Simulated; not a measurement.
# K4Au2Sb2, PBE: a self-consistent calculation at fixed positions

Program: an electronic-structure code (development build), plane waves with its own PAW datasets. The cell is a known structure type with other elements put in, then strained and with its atoms displaced. It was generated, and needn't be a real material.

## Input

Lengths are in Å, energies in eV and positions fractional. Keys for the starting density, mixing and convergence are left out.

```yaml
crystal:
  lattice:
    - [5.199135, 4.126943, -0.032093]
    - [5.182923, -4.106526, -0.010905]
    - [0.025865, 0.016051, -6.324797]
  atoms:
    - { symbol: K, position: [0.68647, 0.967431, 0.752426] }
    - { symbol: K, position: [0.310208, 0.03346, 0.276817] }
    - { symbol: K, position: [0.986321, 0.681364, 0.239308] }
    - { symbol: K, position: [0.031113, 0.311056, 0.73705] }
    - { symbol: Au, position: [0.50213, 0.495155, 0.99287] }
    - { symbol: Au, position: [0.502308, 0.49351, 0.499478] }
    - { symbol: Sb, position: [0.236703, 0.767597, 0.752047] }
    - { symbol: Sb, position: [0.766567, 0.233723, 0.249357] }
kpoints:
  mp_grid: { grid: [3, 3, 3], shift: [0.5, 0.0, 0.5] }
magnetization:
  spin_polarized: false
scf:
  occupations: { method: fermi_dirac, width: 0.031 }
  lower_state_search: "off"
hamiltonian:
  pseudopotentials: { kind: paw }
  xc: pbe
basis:
  ecutwfc: 420
```

## Result

- Free energy: -45422.8380 eV per cell, -5677.8548 eV per atom (its zero depends on the PAW datasets)
- Energy extrapolated to zero smearing: -45422.8380 eV per cell
- Valence electrons: 104
- k-points at the start of the run: 14
- Spin: not polarised

Electrons near each atom are the smooth valence density's integral over a sphere (radii in Å: K 1.40, Au 1.40, Sb 1.40). The spheres may overlap, only waves up to 11 Å⁻¹ are summed, and the values aren't ionic charges.

| Atom | Electrons |
|---|---|
| K 1 | 7.83 |
| K 2 | 7.84 |
| K 3 | 7.84 |
| K 4 | 7.84 |
| Au 5 | 17.80 |
| Au 6 | 17.80 |
| Sb 7 | 13.18 |
| Sb 8 | 13.19 |

Long-wave Fourier components of the smooth valence density, as the integral over the cell of the density times exp(-iG·r), in electrons:

| h k l | d, Å | Re | Im |
|---|---|---|---|
| 1 0 0 | 6.463 | -22.3 | -0.44 |
| 0 1 0 | 6.439 | -22.4 | -1.40 |
| 0 0 1 | 6.325 | -1.05 | 0.81 |
| 1 1 0 | 5.191 | 41.6 | 0.52 |
| 1 0 1 | 4.541 | 13.3 | 0.00 |
| 0 1 1 | 4.514 | -14.8 | 1.27 |
| 0 1 -1 | 4.509 | 12.9 | 1.55 |
| 1 0 -1 | 4.500 | -12.6 | 2.29 |
| 1 -1 0 | 4.117 | 1.55 | -1.09 |
| 1 1 1 | 4.029 | 1.39 | 1.74 |
| 1 1 -1 | 3.996 | 0.14 | 1.46 |
| 1 -1 1 | 3.458 | -17.8 | 1.55 |
| 1 -1 -1 | 3.442 | 17.6 | -0.85 |
| 2 0 0 | 3.232 | 9.09 | -1.60 |

This state isn't known to be the ground state.
